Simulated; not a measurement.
# Si4Ir4Tb2, PBE: a self-consistent calculation at fixed positions

Program: an electronic-structure code (development build), plane waves with its own PAW datasets. The cell matches entry 1538571 of the Crystallography Open Database, at 0.965 times its volume per atom.

## Input

Lengths are in Å, energies in eV and positions fractional. Keys for the starting density, mixing and convergence are left out.

```yaml
crystal:
  lattice:
    - [-1.99619471, 1.99619471, 4.91142957]
    - [1.99619471, -1.99619471, 4.91142957]
    - [3.99238943, 3.99238943, -9.82285913]
  atoms:
    - { symbol: Si, position: [0.372, 0.372, 0.0] }
    - { symbol: Si, position: [0.372, 0.372, 0.5] }
    - { symbol: Si, position: [0.628, 0.628, 0.0] }
    - { symbol: Si, position: [0.628, 0.628, 0.5] }
    - { symbol: Ir, position: [0.75, 0.25, 0.25], spin: 1.0 }
    - { symbol: Ir, position: [0.75, 0.25, 0.75], spin: -1.0 }
    - { symbol: Ir, position: [0.25, 0.75, 0.25], spin: 1.0 }
    - { symbol: Ir, position: [0.25, 0.75, 0.75], spin: -1.0 }
    - { symbol: Tb, position: [0.0, 0.0, 0.0], spin: 6.0 }
    - { symbol: Tb, position: [0.0, 0.0, 0.5], spin: -6.0 }
kpoints:
  mp_grid: { grid: [5, 5, 3], shift: [0.5, 0.5, 0.5] }
magnetization:
  spin_polarized: true
scf:
  occupations: { method: fermi_dirac }
hamiltonian:
  pseudopotentials: { kind: paw }
  xc: pbe
basis:
  ecutwfc: 420
```

## Result

- Free energy: -70181.9829 eV per cell, -7018.1983 eV per atom (its zero depends on the PAW datasets)
- Energy extrapolated to zero smearing: -70181.7892 eV per cell
- Valence electrons: 122
- k-points at the start of the run: 24
- Spin: collinear
- Total spin moment of the cell: about 0.0 μB

Electrons near each atom are the smooth valence density's integral over a sphere (radii in Å: Si 1.40, Ir 1.40, Tb 1.40). The spheres may overlap, only waves up to 11 Å⁻¹ are summed, and the values aren't ionic charges. The spin moments are the program's own, from other spheres that don't overlap.

| Atom | Electrons | Spin moment, μB |
|---|---|---|
| Si 1 | 4.35 | 0.00 |
| Si 2 | 4.35 | 0.00 |
| Si 3 | 4.35 | 0.00 |
| Si 4 | 4.35 | 0.00 |
| Ir 5 | 16.50 | 0.00 |
| Ir 6 | 16.50 | 0.00 |
| Ir 7 | 16.50 | 0.00 |
| Ir 8 | 16.50 | 0.00 |
| Tb 9 | 16.83 | 5.86 |
| Tb 10 | 16.83 | -5.86 |

Long-wave Fourier components of the smooth valence density, as its integral over the cell times exp(-iG·r), in electrons:

| h k l | d, Å | Re | Im |
|---|---|---|---|
| 1 1 -2 | 4.911 | -24.8 | 0.00 |
| 1 0 -2 | 3.699 | 21.8 | 0.00 |
| 0 1 -2 | 3.699 | 21.8 | 0.00 |
| 0 1 0 | 3.699 | 21.8 | 0.00 |
| 1 0 0 | 3.699 | 21.8 | 0.00 |
| 0 0 2 | 2.823 | -12.0 | 0.00 |
| 1 -1 0 | 2.823 | -12.0 | 0.00 |
| 1 2 -4 | 2.532 | 21.7 | 0.00 |
| 2 1 -4 | 2.532 | 21.7 | 0.00 |
| 1 2 -2 | 2.532 | 21.7 | 0.00 |
| 2 1 -2 | 2.532 | 21.7 | 0.00 |
| 2 2 -4 | 2.456 | 48.3 | 0.00 |
| 1 1 -4 | 2.447 | 50.4 | 0.00 |
| 1 1 0 | 2.447 | 50.4 | 0.00 |

This state isn't known to be the ground state. An open f shell has many self-consistent states, and a run often ends in a higher one.
